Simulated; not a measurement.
# Co2Ir4, r2SCAN: a self-consistent calculation at fixed positions

Program: an electronic-structure code (development build), plane waves with its own PAW datasets. The cell is a known structure type with other elements put in, at an estimated volume. It was generated, and needn't be a real material.

## Input

Lengths are in Å, energies in eV and positions fractional. Keys for the starting density, mixing and convergence are left out.

```yaml
crystal:
  lattice:
    - [4.990274, 0.0, 0.0]
    - [0.0, 4.990274, 0.0]
    - [0.0, 0.0, 3.450144]
  atoms:
    - { symbol: Co, position: [0.0, 0.0, 0.0] }
    - { symbol: Co, position: [0.5, 0.5, 0.5] }
    - { symbol: Ir, position: [0.3056, 0.3056, 0.0] }
    - { symbol: Ir, position: [0.1944, 0.8056, 0.5] }
    - { symbol: Ir, position: [0.6944, 0.6944, 0.0] }
    - { symbol: Ir, position: [0.8056, 0.1944, 0.5] }
kpoints:
  mp_grid: { grid: [4, 4, 5], shift: [0.0, 0.0, 0.0] }
magnetization:
  spin_polarized: false
scf:
  occupations: { method: gaussian, width: 0.0651 }
  lower_state_search: "off"
hamiltonian:
  pseudopotentials: { kind: paw }
  xc: r2scan
basis:
  ecutwfc: 500
```

## Result

- Free energy: -58047.0155 eV per cell, -9674.5026 eV per atom (its zero depends on the PAW datasets)
- Energy extrapolated to zero smearing: -58047.0006 eV per cell
- Valence electrons: 102
- k-points at the start of the run: 18
- Spin: not polarised

Electrons near each atom are the smooth valence density's integral over a sphere (radii in Å: Co 1.39, Ir 1.40). The spheres may overlap, only waves up to 11 Å⁻¹ are summed, and the values aren't ionic charges.

| Atom | Electrons |
|---|---|
| Co 1 | 18.92 |
| Co 2 | 18.92 |
| Ir 3 | 16.28 |
| Ir 4 | 16.28 |
| Ir 5 | 16.28 |
| Ir 6 | 16.28 |

Long-wave Fourier components of the smooth valence density, as its integral over the cell times exp(-iG·r), in electrons:

| h k l | d, Å | Re | Im |
|---|---|---|---|
| 1 1 0 | 3.529 | 32.5 | 0.00 |
| 1 -1 0 | 3.529 | 32.5 | 0.00 |
| 0 1 1 | 2.838 | 11.6 | 0.00 |
| 0 1 -1 | 2.838 | 11.6 | 0.00 |
| 1 0 1 | 2.838 | 11.6 | 0.00 |
| 1 0 -1 | 2.838 | 11.6 | 0.00 |
| 0 2 0 | 2.495 | -1.92 | 0.00 |
| 2 0 0 | 2.495 | -1.92 | 0.00 |
| 1 1 1 | 2.467 | -28.0 | 0.00 |
| 1 1 -1 | 2.467 | -28.0 | 0.00 |
| 1 -1 1 | 2.467 | 28.0 | 0.00 |
| 1 -1 -1 | 2.467 | 28.0 | 0.00 |
| 1 2 0 | 2.232 | 16.7 | 0.00 |
| 1 -2 0 | 2.232 | -16.7 | 0.00 |

This state isn't known to be the ground state.
